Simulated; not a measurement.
# P6Zn6Yb2, PBE: a self-consistent calculation at fixed positions

Program: an electronic-structure code (development build), plane waves with its own PAW datasets. The cell is a known structure type with other elements put in, then strained and with its atoms displaced. It was generated, and needn't be a real material.

## Input

Lengths are in Å, energies in eV and positions fractional. Keys for the starting density, mixing and convergence are left out.

```yaml
crystal:
  lattice:
    - [2.051117, 3.433078, -0.005613]
    - [-2.016918, 3.413333, 0.022289]
    - [-0.1378, 0.047548, 19.903883]
  atoms:
    - { symbol: P, position: [0.31037, 0.398575, 0.594332] }
    - { symbol: P, position: [0.685415, 0.644063, 0.084789] }
    - { symbol: P, position: [0.303469, 0.345992, 0.911221] }
    - { symbol: P, position: [0.673169, 0.690994, 0.411291] }
    - { symbol: Zn, position: [0.330731, 0.333802, 0.135941] }
    - { symbol: Zn, position: [0.67517, 0.66644, 0.629673] }
    - { symbol: Zn, position: [0.344949, 0.314216, 0.359859] }
    - { symbol: Zn, position: [0.66622, 0.67311, 0.866672] }
    - { symbol: Zn, position: [0.347008, 0.317198, 0.748573] }
    - { symbol: Zn, position: [0.644286, 0.665118, 0.248065] }
    - { symbol: P, position: [0.357759, 0.305789, 0.248546] }
    - { symbol: P, position: [0.647956, 0.657532, 0.756486] }
    - { symbol: Yb, position: [0.970806, 0.975566, 0.997939] }
    - { symbol: Yb, position: [0.988849, 0.986242, 0.500854] }
kpoints:
  mp_grid: { grid: [5, 5, 1], shift: [0.5, 0.0, 0.5] }
magnetization:
  spin_polarized: false
scf:
  occupations: { method: fermi_dirac }
  lower_state_search: "off"
hamiltonian:
  pseudopotentials: { kind: paw }
  xc: pbe
basis:
  ecutwfc: 420
```

## Result

- Free energy: -52044.8404 eV per cell, -3717.4886 eV per atom (its zero depends on the PAW datasets)
- Energy extrapolated to zero smearing: -52044.6675 eV per cell
- Valence electrons: 150
- k-points at the start of the run: 13
- Spin: not polarised

Electrons near each atom are the smooth valence density's integral over a sphere (radii in Å: P 1.39, Zn 1.40, Yb 1.40). The spheres may overlap, only waves up to 11 Å⁻¹ are summed, and the values aren't ionic charges.

| Atom | Electrons |
|---|---|
| P 1 | 4.64 |
| P 2 | 4.56 |
| P 3 | 4.58 |
| P 4 | 4.54 |
| Zn 5 | 11.36 |
| Zn 6 | 11.37 |
| Zn 7 | 11.39 |
| Zn 8 | 11.47 |
| Zn 9 | 11.45 |
| Zn 10 | 11.48 |
| P 11 | 4.95 |
| P 12 | 4.85 |
| Yb 13 | 22.01 |
| Yb 14 | 21.99 |

Long-wave Fourier components of the smooth valence density, as its integral over the cell times exp(-iG·r), in electrons:

| h k l | d, Å | Re | Im |
|---|---|---|---|
| 0 0 1 | 19.902 | 0.48 | 0.04 |
| 0 0 2 | 9.951 | 16.0 | 0.00 |
| 0 0 3 | 6.634 | -0.01 | 3.31 |
| 0 0 4 | 4.976 | 19.8 | -0.79 |
| 0 0 5 | 3.981 | 0.90 | 2.66 |
| 1 0 0 | 3.512 | -0.48 | 4.58 |
| 0 1 0 | 3.482 | 2.23 | 4.01 |
| 1 0 -1 | 3.464 | 7.96 | -0.30 |
| 1 0 1 | 3.453 | -8.01 | 3.33 |
| 0 1 1 | 3.438 | -8.96 | 0.64 |
| 1 1 0 | 3.423 | 0.36 | 8.26 |
| 0 1 -1 | 3.421 | 7.45 | 0.87 |
| 1 1 1 | 3.376 | 5.62 | 2.40 |
| 1 1 -1 | 3.371 | -7.49 | 2.78 |

This state isn't known to be the ground state.
